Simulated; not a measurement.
# Mn2Se2, PBE: a self-consistent calculation at fixed positions

Program: an electronic-structure code (development build), plane waves with its own PAW datasets. The cell is a known structure type with other elements put in, at an estimated volume. It was generated, and needn't be a real material.

## Input

Lengths are in Å, energies in eV and positions fractional. Keys for the starting density, mixing and convergence are left out.

```yaml
crystal:
  lattice:
    - [1.961283, 3.397041, 0.0]
    - [-1.961283, 3.397041, 0.0]
    - [0.0, 0.0, 6.401671]
  atoms:
    - { symbol: Mn, position: [0.66667, 0.66666, 0.0], spin: 4.0, spin_axis: [-0.42517, 0.05993, -0.90313] }
    - { symbol: Mn, position: [0.33334, 0.33333, 0.5], spin: 4.0, spin_axis: [-0.5642, -0.16992, 0.80796] }
    - { symbol: Se, position: [0.66667, 0.66666, 0.375] }
    - { symbol: Se, position: [0.33334, 0.33333, 0.875] }
kpoints:
  mp_grid: { grid: [5, 5, 3], shift: [0.0, 0.0, 0.5] }
magnetization:
  noncollinear: true
  spin_orbit: false
scf:
  occupations: { method: methfessel_paxton, width: 0.0961 }
hamiltonian:
  pseudopotentials: { kind: paw }
  xc: pbe
basis:
  ecutwfc: 420
```

## Result

The moments were held by a constraint that the input above leaves out: spin_locking {"lock_directions": true}.

- Free energy: -18736.8962 eV per cell, -4684.2240 eV per atom (its zero depends on the PAW datasets)
- Energy extrapolated to zero smearing: -18736.8963 eV per cell
- Valence electrons: 62
- k-points at the start of the run: 10
- Spin: spinor wavefunctions
- Total spin moment of the cell: about (-4.5, -0.5, -0.4) μB

Electrons near each atom are the smooth valence density's integral over a sphere (radii in Å: Mn 1.40, Se 1.40). The spheres may overlap, only waves up to 11 Å⁻¹ are summed, and the values aren't ionic charges. The spin moments are the program's own, under a smooth weight round each atom that overlaps its neighbours', so an atom can show some of a neighbour's spin and they needn't add up to the total.

| Atom | Electrons | Spin moment (x, y, z), μB |
|---|---|---|
| Mn 1 | 14.38 | -1.61, 0.22, -3.38 |
| Mn 2 | 14.38 | -2.13, -0.64, 3.02 |
| Se 3 | 15.35 | -0.12, -0.03, 0.09 |
| Se 4 | 15.35 | -0.10, 0.00, -0.11 |

Long-wave Fourier components of the smooth valence density, as its integral over the cell times exp(-iG·r), in electrons:

| h k l | d, Å | Re | Im |
|---|---|---|---|
| 0 1 0 | 3.397 | -22.8 | 0.00 |
| 1 0 0 | 3.397 | -22.8 | 0.00 |
| 1 1 0 | 3.397 | -22.8 | 0.00 |
| 0 0 2 | 3.201 | 21.4 | 22.7 |
| 0 1 1 | 3.001 | 13.4 | 4.54 |
| 0 1 -1 | 3.001 | -13.4 | 4.54 |
| 1 0 1 | 3.001 | 13.4 | 4.54 |
| 1 0 -1 | 3.001 | -13.4 | 4.54 |
| 1 1 1 | 3.001 | -13.4 | -4.54 |
| 1 1 -1 | 3.001 | 13.4 | -4.54 |
| 0 1 2 | 2.330 | -8.70 | -8.97 |
| 0 1 -2 | 2.330 | -8.70 | 8.97 |
| 1 0 2 | 2.330 | -8.70 | -8.97 |
| 1 0 -2 | 2.330 | -8.70 | 8.97 |
